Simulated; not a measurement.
# Se4Nb2Na2, r2SCAN0: a self-consistent calculation at fixed positions

Program: an electronic-structure code (development build), plane waves with its own PAW datasets. The cell is a known structure type with other elements put in, at an estimated volume. It was generated, and needn't be a real material.

## Input

Lengths are in Å, energies in eV and positions fractional. Keys for the starting density, mixing and convergence are left out.

```yaml
crystal:
  lattice:
    - [1.733394, 3.002325, 0.0]
    - [-1.733394, 3.002325, 0.0]
    - [0.0, 0.0, 14.954771]
  atoms:
    - { symbol: Se, position: [0.3333, 0.3334, 0.142] }
    - { symbol: Se, position: [0.6666, 0.6667, 0.642] }
    - { symbol: Se, position: [0.3333, 0.3334, 0.358] }
    - { symbol: Se, position: [0.6667, 0.6667, 0.858] }
    - { symbol: Nb, position: [0.0, 0.0, 0.25] }
    - { symbol: Nb, position: [0.0, 0.0, 0.75] }
    - { symbol: Na, position: [0.0, 0.0, 0.0] }
    - { symbol: Na, position: [0.0, 0.0, 0.5] }
kpoints:
  mp_grid: { grid: [4, 4, 1], shift: [0, 0, 0] }
magnetization:
  spin_polarized: false
scf:
  occupations: { method: fermi_dirac }
hamiltonian:
  pseudopotentials: { kind: paw }
  xc: r2scan0
basis:
  ecutwfc: 500
```

## Result

The hybrid ran on the mesh above. Its free energy and density were then corrected to a 6×6×2 mesh, by adding the change that an r2SCAN run showed between the two meshes.

- Free energy: -34021.4137 eV per cell, -4252.6767 eV per atom (its zero depends on the PAW datasets)
- Valence electrons: 108
- k-points at the start of the run: 7
- Spin: not polarised

Electrons near each atom are the smooth valence density's integral over a sphere (radii in Å: Se 1.40, Nb 1.40, Na 1.40). The spheres may overlap, only waves up to 11 Å⁻¹ are summed, and the values aren't ionic charges.

| Atom | Electrons |
|---|---|
| Se 1 | 15.31 |
| Se 2 | 15.31 |
| Se 3 | 15.31 |
| Se 4 | 15.31 |
| Nb 5 | 11.46 |
| Nb 6 | 11.46 |
| Na 7 | 8.28 |
| Na 8 | 8.28 |

Long-wave Fourier components of the smooth valence density, as the integral over the cell of the density times exp(-iG·r), in electrons:

| h k l | d, Å | Re | Im |
|---|---|---|---|
| 0 0 2 | 7.477 | -19.0 | 0.00 |
| 0 0 4 | 3.739 | -14.2 | 0.00 |
| 0 1 0 | 3.002 | 4.96 | 0.01 |
| 1 1 0 | 3.002 | 4.96 | 0.00 |
| 1 0 0 | 3.002 | 4.96 | 0.00 |
| 0 1 1 | 2.944 | -29.0 | 0.01 |
| 0 1 -1 | 2.944 | 29.0 | -0.01 |
| 1 1 1 | 2.944 | 29.0 | 0.00 |
| 1 1 -1 | 2.944 | -29.0 | 0.01 |
| 1 0 1 | 2.944 | -29.0 | 0.00 |
| 1 0 -1 | 2.944 | 29.0 | 0.01 |
| 0 1 2 | 2.786 | 5.01 | 0.00 |
| 0 1 -2 | 2.786 | 5.01 | 0.00 |
| 1 1 2 | 2.786 | 5.00 | -0.01 |

This state isn't known to be the ground state.
